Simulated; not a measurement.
# IrBaO3, r2SCAN: a self-consistent calculation at fixed positions

Program: an electronic-structure code (development build), plane waves with its own PAW datasets. The cell is strained, with displaced atoms. It was generated, and needn't be a real material.

## Input

Lengths are in Å, energies in eV and positions fractional. Keys for the starting density, mixing and convergence are left out.

```yaml
crystal:
  lattice:
    - [4.257363, 0.047294, 0.029957]
    - [0.047294, 4.120466, -0.0067]
    - [0.029957, -0.0067, 4.072944]
  atoms:
    - { symbol: Ir, position: [0.008767, 0.990596, 0.003201] }
    - { symbol: Ba, position: [0.504418, 0.511197, 0.499931] }
    - { symbol: O, position: [0.506528, 0.014604, 0.008981] }
    - { symbol: O, position: [0.973616, 0.555877, 0.032873] }
    - { symbol: O, position: [0.992796, 0.986464, 0.499543] }
kpoints:
  mp_grid: { grid: [4, 5, 5], shift: [0.5, 0.0, 0.5] }
magnetization:
  spin_polarized: false
scf:
  occupations: { method: fermi_dirac, width: 0.0185 }
  lower_state_search: "off"
hamiltonian:
  pseudopotentials: { kind: paw }
  xc: r2scan
basis:
  ecutwfc: 500
```

## Result

- Free energy: -19618.9516 eV per cell, -3923.7903 eV per atom (its zero depends on the PAW datasets)
- Energy extrapolated to zero smearing: -19618.9486 eV per cell
- Valence electrons: 45
- k-points at the start of the run: 50
- Spin: not polarised

Electrons near each atom are the smooth valence density's integral over a sphere (radii in Å: Ir 1.40, Ba 1.40, O 0.95). The spheres may overlap, only waves up to 11 Å⁻¹ are summed, and the values aren't ionic charges.

| Atom | Electrons |
|---|---|
| Ir 1 | 16.25 |
| Ba 2 | 7.36 |
| O 3 | 5.64 |
| O 4 | 5.78 |
| O 5 | 5.70 |

Long-wave Fourier components of the smooth valence density, as its integral over the cell times exp(-iG·r), in electrons:

| h k l | d, Å | Re | Im |
|---|---|---|---|
| 1 0 0 | 4.256 | 12.1 | 0.79 |
| 0 1 0 | 4.120 | 12.5 | 2.85 |
| 0 0 1 | 4.073 | 12.0 | -1.62 |
| 1 1 0 | 2.994 | 8.70 | 1.71 |
| 1 0 1 | 2.964 | 8.49 | -0.79 |
| 1 -1 0 | 2.927 | 8.82 | -3.57 |
| 1 0 -1 | 2.921 | 8.00 | 0.92 |
| 0 1 -1 | 2.901 | 8.27 | 0.63 |
| 0 1 1 | 2.891 | 8.80 | 1.45 |
| 1 1 1 | 2.421 | -5.29 | 1.75 |
| 1 1 -1 | 2.404 | -5.57 | 0.10 |
| 1 -1 1 | 2.391 | -5.49 | -2.13 |
| 1 -1 -1 | 2.363 | -4.61 | -3.52 |
| 2 0 0 | 2.128 | 17.1 | 0.31 |

This state isn't known to be the ground state.
